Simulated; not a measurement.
# Al15P16, r2SCAN: a self-consistent calculation at fixed positions

Program: an electronic-structure code (development build), plane waves with its own PAW datasets. The cell is a crystal's, with a point defect. It was generated, and needn't be a real material.

## Input

Lengths are in Å, energies in eV and positions fractional. Keys for the starting density, mixing and convergence are left out.

```yaml
crystal:
  lattice:
    - [-5.51362102, 5.51362102, 5.51362102]
    - [5.51362102, -5.51362102, 5.51362102]
    - [5.51362102, 5.51362102, -5.51362102]
  atoms:
    - { symbol: Al, position: [0.0, 0.25, 0.75] }
    - { symbol: Al, position: [0.0, 0.5, 0.5] }
    - { symbol: Al, position: [0.0, 0.75, 0.25] }
    - { symbol: Al, position: [0.25, 0.0, 0.75] }
    - { symbol: Al, position: [0.25, 0.25, 0.5] }
    - { symbol: Al, position: [0.25, 0.5, 0.25] }
    - { symbol: Al, position: [0.25, 0.75, 0.0] }
    - { symbol: Al, position: [0.5, 0.0, 0.5] }
    - { symbol: Al, position: [0.5, 0.25, 0.25] }
    - { symbol: Al, position: [0.5, 0.5, 0.0] }
    - { symbol: Al, position: [0.5, 0.75, 0.75] }
    - { symbol: Al, position: [0.75, 0.0, 0.25] }
    - { symbol: Al, position: [0.75, 0.25, 0.0] }
    - { symbol: Al, position: [0.75, 0.5, 0.75] }
    - { symbol: Al, position: [0.75, 0.75, 0.5] }
    - { symbol: P, position: [0.25, 0.25, 0.25], spin: 0.75 }
    - { symbol: P, position: [0.25, 0.5, 0.0] }
    - { symbol: P, position: [0.25, 0.75, 0.75] }
    - { symbol: P, position: [0.25, 0.0, 0.5] }
    - { symbol: P, position: [0.5, 0.25, 0.0] }
    - { symbol: P, position: [0.5, 0.5, 0.75] }
    - { symbol: P, position: [0.5, 0.75, 0.5] }
    - { symbol: P, position: [0.5, 0.0, 0.25] }
    - { symbol: P, position: [0.75, 0.25, 0.75] }
    - { symbol: P, position: [0.75, 0.5, 0.5] }
    - { symbol: P, position: [0.75, 0.75, 0.25] }
    - { symbol: P, position: [0.75, 0.0, 0.0], spin: 0.75 }
    - { symbol: P, position: [0.0, 0.25, 0.5] }
    - { symbol: P, position: [0.0, 0.5, 0.25] }
    - { symbol: P, position: [0.0, 0.75, 0.0], spin: 0.75 }
    - { symbol: P, position: [0.0, 0.0, 0.75], spin: 0.75 }
kpoints:
  mp_grid: { grid: [3, 3, 3], shift: [0.5, 0.5, 0.5] }
magnetization:
  spin_polarized: true
scf:
  occupations: { method: gaussian, width: 0.0971 }
hamiltonian:
  pseudopotentials: { kind: paw }
  xc: r2scan
basis:
  ecutwfc: 500
```

## Result

- Free energy: -20271.0617 eV per cell, -653.9052 eV per atom (its zero depends on the PAW datasets)
- Energy extrapolated to zero smearing: -20271.0617 eV per cell
- Valence electrons: 125
- k-points at the start of the run: 4
- Spin: collinear
- Total spin moment of the cell: about 3.0 μB

Electrons near each atom are the smooth valence density's integral over a sphere (radii in Å: Al 1.40, P 1.39). The spheres may overlap, only waves up to 11 Å⁻¹ are summed, and the values aren't ionic charges. The spin moments are the program's own, from other spheres that don't overlap.

| Atom | Electrons | Spin moment, μB |
|---|---|---|
| Al 1 | 2.24 | 0.00 |
| Al 2 | 2.24 | 0.01 |
| Al 3 | 2.24 | 0.00 |
| Al 4 | 2.24 | 0.00 |
| Al 5 | 2.24 | 0.00 |
| Al 6 | 2.24 | 0.00 |
| Al 7 | 2.24 | 0.00 |
| Al 8 | 2.24 | 0.01 |
| Al 9 | 2.24 | 0.00 |
| Al 10 | 2.24 | 0.01 |
| Al 11 | 2.24 | 0.00 |
| Al 12 | 2.24 | 0.00 |
| Al 13 | 2.24 | 0.00 |
| Al 14 | 2.24 | 0.00 |
| Al 15 | 2.24 | 0.00 |
| P 16 | 4.49 | 0.31 |
| P 17 | 4.75 | 0.02 |
| P 18 | 4.75 | 0.02 |
| P 19 | 4.75 | 0.02 |
| P 20 | 4.75 | 0.02 |
| P 21 | 4.75 | 0.02 |
| P 22 | 4.75 | 0.02 |
| P 23 | 4.75 | 0.02 |
| P 24 | 4.75 | 0.02 |
| P 25 | 4.75 | 0.02 |
| P 26 | 4.75 | 0.02 |
| P 27 | 4.49 | 0.31 |
| P 28 | 4.75 | 0.02 |
| P 29 | 4.75 | 0.02 |
| P 30 | 4.49 | 0.31 |
| P 31 | 4.49 | 0.31 |

Long-wave Fourier components of the smooth valence density, as its integral over the cell times exp(-iG·r), in electrons:

| h k l | d, Å | Re | Im |
|---|---|---|---|
| 0 0 1 | 7.797 | -2.30 | 0.00 |
| 0 1 0 | 7.797 | -2.30 | 0.00 |
| 0 1 -1 | 7.797 | -2.30 | 0.00 |
| 1 0 0 | 7.797 | -2.30 | 0.00 |
| 1 0 -1 | 7.797 | -2.30 | 0.00 |
| 1 -1 0 | 7.797 | -2.30 | 0.00 |
| 1 1 -1 | 5.514 | -1.78 | 0.00 |
| 1 -1 1 | 5.514 | -1.78 | 0.00 |
| 1 -1 -1 | 5.514 | -1.78 | 0.00 |
| 0 1 1 | 4.502 | -1.36 | -0.07 |
| 0 1 -2 | 4.502 | -1.36 | -0.07 |
| 0 2 -1 | 4.502 | -1.36 | 0.07 |
| 1 0 1 | 4.502 | -1.36 | -0.07 |
| 1 0 -2 | 4.502 | -1.36 | -0.07 |

This state isn't known to be the ground state.
